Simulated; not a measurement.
# S2Au2, a composed functional: a self-consistent calculation at fixed positions

Program: an electronic-structure code (development build), plane waves with its own PAW datasets. The cell is a known structure type with other elements put in, then strained and with its atoms displaced. It was generated, and needn't be a real material.

## Input

Lengths are in Å, energies in eV and positions fractional. Keys for the starting density, mixing and convergence are left out.

```yaml
crystal:
  lattice:
    - [2.015381, 3.553155, -0.074233]
    - [-2.000287, 3.544441, 0.008787]
    - [-0.108611, -0.049432, 5.285784]
  atoms:
    - { symbol: S, position: [0.331715, 0.328899, 0.273388] }
    - { symbol: S, position: [0.686623, 0.645279, 0.760504] }
    - { symbol: Au, position: [0.060923, 0.984626, 0.001298] }
    - { symbol: Au, position: [0.026676, 0.01165, 0.542652] }
kpoints:
  mp_grid: { grid: [5, 5, 4], shift: [0.5, 0.0, 0.0] }
magnetization:
  spin_polarized: false
scf:
  occupations: { method: fermi_dirac }
  lower_state_search: "off"
hamiltonian:
  pseudopotentials: { kind: paw }
  xc: { exchange: rpw86, correlation: pbe }
basis:
  ecutwfc: 420
```

## Result

- Free energy: -28288.4365 eV per cell, -7072.1091 eV per atom (its zero depends on the PAW datasets)
- Energy extrapolated to zero smearing: -28288.3896 eV per cell
- Valence electrons: 50
- k-points at the start of the run: 51
- Spin: not polarised

Electrons near each atom are the smooth valence density's integral over a sphere (radii in Å: S 1.32, Au 1.40). The spheres may overlap, only waves up to 11 Å⁻¹ are summed, and the values aren't ionic charges.

| Atom | Electrons |
|---|---|
| S 1 | 5.18 |
| S 2 | 5.30 |
| Au 3 | 17.93 |
| Au 4 | 17.95 |

Long-wave Fourier components of the smooth valence density, as its integral over the cell times exp(-iG·r), in electrons:

| h k l | d, Å | Re | Im |
|---|---|---|---|
| 0 0 1 | 5.282 | 0.21 | 4.13 |
| 1 1 0 | 3.548 | 22.2 | -6.96 |
| 1 0 0 | 3.499 | 22.3 | -6.92 |
| 0 1 0 | 3.488 | 22.6 | 0.02 |
| 1 0 -1 | 2.979 | 3.88 | -5.21 |
| 1 1 -1 | 2.971 | -4.63 | -4.07 |
| 0 1 1 | 2.947 | -3.45 | 4.99 |
| 1 1 1 | 2.921 | 5.28 | 1.91 |
| 0 1 -1 | 2.875 | 4.21 | -0.26 |
| 1 0 1 | 2.858 | -3.89 | 1.17 |
| 0 0 2 | 2.641 | 15.4 | -4.61 |
| 1 0 -2 | 2.155 | 15.6 | 0.09 |
| 1 1 -2 | 2.138 | 16.3 | 0.44 |
| 0 1 2 | 2.133 | 15.5 | -4.05 |

This state isn't known to be the ground state.
